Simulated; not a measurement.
# TmTe, PBE +U with spin-orbit coupling: a self-consistent calculation at fixed positions

Program: an electronic-structure code (development build), plane waves with its own PAW datasets. The cell is a known structure type with other elements put in, then strained and with its atoms displaced. It was generated, and needn't be a real material.

## Input

Lengths are in Å, energies in eV and positions fractional. Keys for the starting density, mixing and convergence are left out.

```yaml
crystal:
  lattice:
    - [-0.100304, 3.205825, 3.086424]
    - [3.03357, -0.055, 3.04112]
    - [2.981557, 3.108507, -0.002986]
  atoms:
    - { symbol: Tm, position: [0.013377, 9.0e-06, 0.998001], spin: 2, spin_axis: [-0.75044, 0.23928, -0.61611] }
    - { symbol: Te, position: [0.510586, 0.482928, 0.528446] }
kpoints:
  mp_grid: { grid: [5, 5, 5], shift: [0.0, 0.5, 0.0] }
magnetization:
  noncollinear: true
  spin_orbit: true
scf:
  occupations: { method: fermi_dirac }
hamiltonian:
  pseudopotentials: { kind: paw_fr }
  xc: pbe
  hubbard:
    projectors: all-electron-ortho-atomic
    sites: [{ species: Tm, l: f, u_eff: 3.43 }]
basis:
  ecutwfc: 420
```

## Result

- Free energy: -19912.1545 eV per cell, -9956.0773 eV per atom (its zero depends on the PAW datasets)
- Energy extrapolated to zero smearing: -19912.1416 eV per cell
- Valence electrons: 39
- k-points at the start of the run: 125
- Spin: spinor wavefunctions
- Total spin moment of the cell: about (0.0, 0.0, -0.1) μB

Electrons near each atom are the smooth valence density's integral over a sphere (radii in Å: Tm 1.40, Te 1.40). The spheres may overlap, only waves up to 11 Å⁻¹ are summed, and the values aren't ionic charges. The spin moments are the program's own, under a smooth weight round each atom that overlaps its neighbours', so an atom can show some of a neighbour's spin and they needn't add up to the total.

| Atom | Electrons | Spin moment (x, y, z), μB |
|---|---|---|
| Tm 1 | 20.92 | 0.04, -0.04, -0.05 |
| Te 2 | 14.31 | 0.00, 0.00, 0.00 |

Eigenvalues of the Hubbard occupation matrices (spin and orbital together):

- Tm 1 4f: 0.00 0.97 0.98 0.98 0.99 0.99 0.99 1.00 1.00 1.00 1.00 1.00 1.00 1.00

Long-wave Fourier components of the smooth valence density, as the integral over the cell of the density times exp(-iG·r), in electrons:

| h k l | d, Å | Re | Im |
|---|---|---|---|
| 1 0 0 | 3.673 | 6.41 | -0.74 |
| 0 1 0 | 3.602 | 6.52 | -1.18 |
| 0 0 1 | 3.526 | 6.64 | 2.14 |
| 1 1 1 | 3.519 | 6.52 | 0.25 |
| 1 0 1 | 3.182 | 26.0 | -3.58 |
| 1 1 0 | 3.065 | 25.6 | -0.95 |
| 0 1 1 | 3.055 | 25.6 | -0.48 |
| 1 -1 0 | 2.259 | 19.9 | -2.30 |
| 2 1 1 | 2.222 | 19.4 | -3.38 |
| 0 1 -1 | 2.193 | 19.2 | 1.73 |
| 1 0 -1 | 2.180 | 19.3 | -0.48 |
| 1 1 2 | 2.152 | 18.8 | -2.78 |
| 1 2 1 | 2.147 | 19.0 | -1.10 |
| 2 0 1 | 1.941 | 5.89 | -0.04 |

This state isn't known to be the ground state. An open f shell has many self-consistent states, and a run often ends in a higher one.
